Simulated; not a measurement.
# Pb2Dy2Au2, a composed functional: a self-consistent calculation at fixed positions

Program: an electronic-structure code (development build), plane waves with its own PAW datasets. The cell is strained, with displaced atoms. It was generated, and needn't be a real material.

## Input

Lengths are in Å, energies in eV and positions fractional. Keys for the starting density, mixing and convergence are left out.

```yaml
crystal:
  lattice:
    - [-3.553619, 6.713483, 3.376687]
    - [3.619593, -0.021308, 3.485277]
    - [3.548222, 3.329011, 0.050063]
  atoms:
    - { symbol: Pb, position: [0.978495, 0.986994, 0.050728] }
    - { symbol: Pb, position: [0.530091, 0.522852, 0.051263] }
    - { symbol: Dy, position: [0.219308, 0.703743, 0.51137] }
    - { symbol: Dy, position: [0.746743, 0.289657, 0.507483] }
    - { symbol: Au, position: [0.093909, 0.298807, 0.389637] }
    - { symbol: Au, position: [0.617884, 0.82136, 0.316386] }
kpoints:
  mp_grid: { grid: [3, 4, 5], shift: [0.0, 0.5, 0.5] }
magnetization:
  spin_polarized: false
scf:
  occupations: { method: methfessel_paxton, width: 0.2098 }
hamiltonian:
  pseudopotentials: { kind: paw }
  xc: { exchange: r2scan, correlation: pbe }
basis:
  ecutwfc: 500
```

## Result

- Free energy: -71387.4181 eV per cell, -11897.9030 eV per atom (its zero depends on the PAW datasets)
- Energy extrapolated to zero smearing: -71387.3742 eV per cell
- Valence electrons: 106
- k-points at the start of the run: 30
- Spin: not polarised

Electrons near each atom are the smooth valence density's integral over a sphere (radii in Å: Pb 1.40, Dy 1.40, Au 1.40). The spheres may overlap, only waves up to 11 Å⁻¹ are summed, and the values aren't ionic charges.

| Atom | Electrons |
|---|---|
| Pb 1 | 12.22 |
| Pb 2 | 12.14 |
| Dy 3 | 17.79 |
| Dy 4 | 17.89 |
| Au 5 | 18.05 |
| Au 6 | 18.05 |

Long-wave Fourier components of the smooth valence density, as the integral over the cell of the density times exp(-iG·r), in electrons:

| h k l | d, Å | Re | Im |
|---|---|---|---|
| 1 0 0 | 7.907 | 4.88 | 6.51 |
| 0 1 1 | 4.281 | 12.7 | 4.36 |
| 0 1 0 | 4.182 | -6.18 | 1.26 |
| 1 0 1 | 4.048 | -2.28 | 7.13 |
| 1 -1 0 | 4.034 | -1.77 | 25.2 |
| 1 1 1 | 4.001 | -7.30 | 19.7 |
| 2 0 0 | 3.953 | -3.76 | -34.6 |
| 0 0 1 | 3.928 | -28.2 | -26.4 |
| 1 -1 -1 | 3.566 | 19.7 | 0.45 |
| 1 1 0 | 3.432 | 19.6 | -10.7 |
| 2 0 1 | 3.348 | 17.6 | 8.45 |
| 2 -1 0 | 3.199 | 1.47 | 5.48 |
| 1 0 -1 | 3.152 | -10.6 | 2.14 |
| 2 1 1 | 3.125 | -7.87 | 3.98 |

This state isn't known to be the ground state. Spin polarisation was switched off, and a magnetic state may lie much lower.
